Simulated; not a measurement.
# Co2Sc6C8, PBE: a self-consistent calculation at fixed positions

Program: an electronic-structure code (development build), plane waves with its own PAW datasets. The cell is strained, with displaced atoms. It was generated, and needn't be a real material.

## Input

Lengths are in Å, energies in eV and positions fractional. Keys for the starting density, mixing and convergence are left out.

```yaml
crystal:
  lattice:
    - [5.750948, 0.064089, -0.086737]
    - [2.806167, -5.962968, 0.001261]
    - [1.526048, 0.056059, -5.540739]
  atoms:
    - { symbol: Co, position: [0.259292, 0.995679, 0.742699] }
    - { symbol: Co, position: [0.741002, 0.999697, 0.257814] }
    - { symbol: Sc, position: [0.747754, 0.999363, 0.760886] }
    - { symbol: Sc, position: [0.248086, 0.996513, 0.252459] }
    - { symbol: Sc, position: [0.187512, 0.627626, 0.001651] }
    - { symbol: Sc, position: [0.81398, 0.372149, 0.000318] }
    - { symbol: Sc, position: [0.305839, 0.380236, 0.489255] }
    - { symbol: Sc, position: [0.687609, 0.62576, 0.503459] }
    - { symbol: C, position: [0.54528, 0.747061, 0.923417] }
    - { symbol: C, position: [0.701949, 0.755199, 0.078842] }
    - { symbol: C, position: [0.463353, 0.243796, 0.085523] }
    - { symbol: C, position: [0.293558, 0.240682, 0.923204] }
    - { symbol: C, position: [0.210072, 0.757735, 0.57208] }
    - { symbol: C, position: [0.034993, 0.750679, 0.424071] }
    - { symbol: C, position: [0.797492, 0.248009, 0.422353] }
    - { symbol: C, position: [0.961743, 0.240367, 0.580074] }
kpoints:
  mp_grid: { grid: [4, 3, 3], shift: [0.5, 0.5, 0.0] }
magnetization:
  spin_polarized: false
scf:
  occupations: { method: fermi_dirac }
  lower_state_search: "off"
hamiltonian:
  pseudopotentials: { kind: paw }
  xc: pbe
basis:
  ecutwfc: 420
```

## Result

- Free energy: -25081.2243 eV per cell, -1567.5765 eV per atom (its zero depends on the PAW datasets)
- Energy extrapolated to zero smearing: -25081.1142 eV per cell
- Valence electrons: 132
- k-points at the start of the run: 18
- Spin: not polarised

Electrons near each atom are the smooth valence density's integral over a sphere (radii in Å: Co 1.39, Sc 1.40, C 1.06). The spheres may overlap, only waves up to 11 Å⁻¹ are summed, and the values aren't ionic charges.

| Atom | Electrons |
|---|---|
| Co 1 | 16.97 |
| Co 2 | 16.96 |
| Sc 3 | 9.88 |
| Sc 4 | 9.91 |
| Sc 5 | 9.67 |
| Sc 6 | 9.71 |
| Sc 7 | 9.71 |
| Sc 8 | 9.73 |
| C 9 | 4.05 |
| C 10 | 4.05 |
| C 11 | 3.96 |
| C 12 | 3.92 |
| C 13 | 3.98 |
| C 14 | 3.99 |
| C 15 | 4.00 |
| C 16 | 4.03 |

Long-wave Fourier components of the smooth valence density, as its integral over the cell times exp(-iG·r), in electrons:

| h k l | d, Å | Re | Im |
|---|---|---|---|
| 0 1 0 | 5.993 | 24.5 | 0.94 |
| 0 0 1 | 5.517 | -1.09 | -0.79 |
| 1 0 0 | 5.049 | -1.38 | 0.01 |
| 1 1 0 | 4.981 | -1.18 | -0.44 |
| 1 0 1 | 4.332 | 14.9 | 0.91 |
| 1 1 1 | 4.255 | 17.3 | 0.73 |
| 0 1 -1 | 4.088 | 0.02 | -0.70 |
| 0 1 1 | 4.031 | -1.30 | 0.09 |
| 1 0 -1 | 3.317 | -16.3 | 0.74 |
| 1 1 -1 | 3.313 | -17.3 | 0.26 |
| 1 -1 0 | 3.265 | -2.08 | 0.57 |
| 1 2 0 | 3.210 | -0.83 | -0.26 |
| 1 -1 1 | 3.057 | -4.08 | -0.29 |
| 0 2 0 | 2.997 | 19.1 | 0.57 |

This state isn't known to be the ground state.
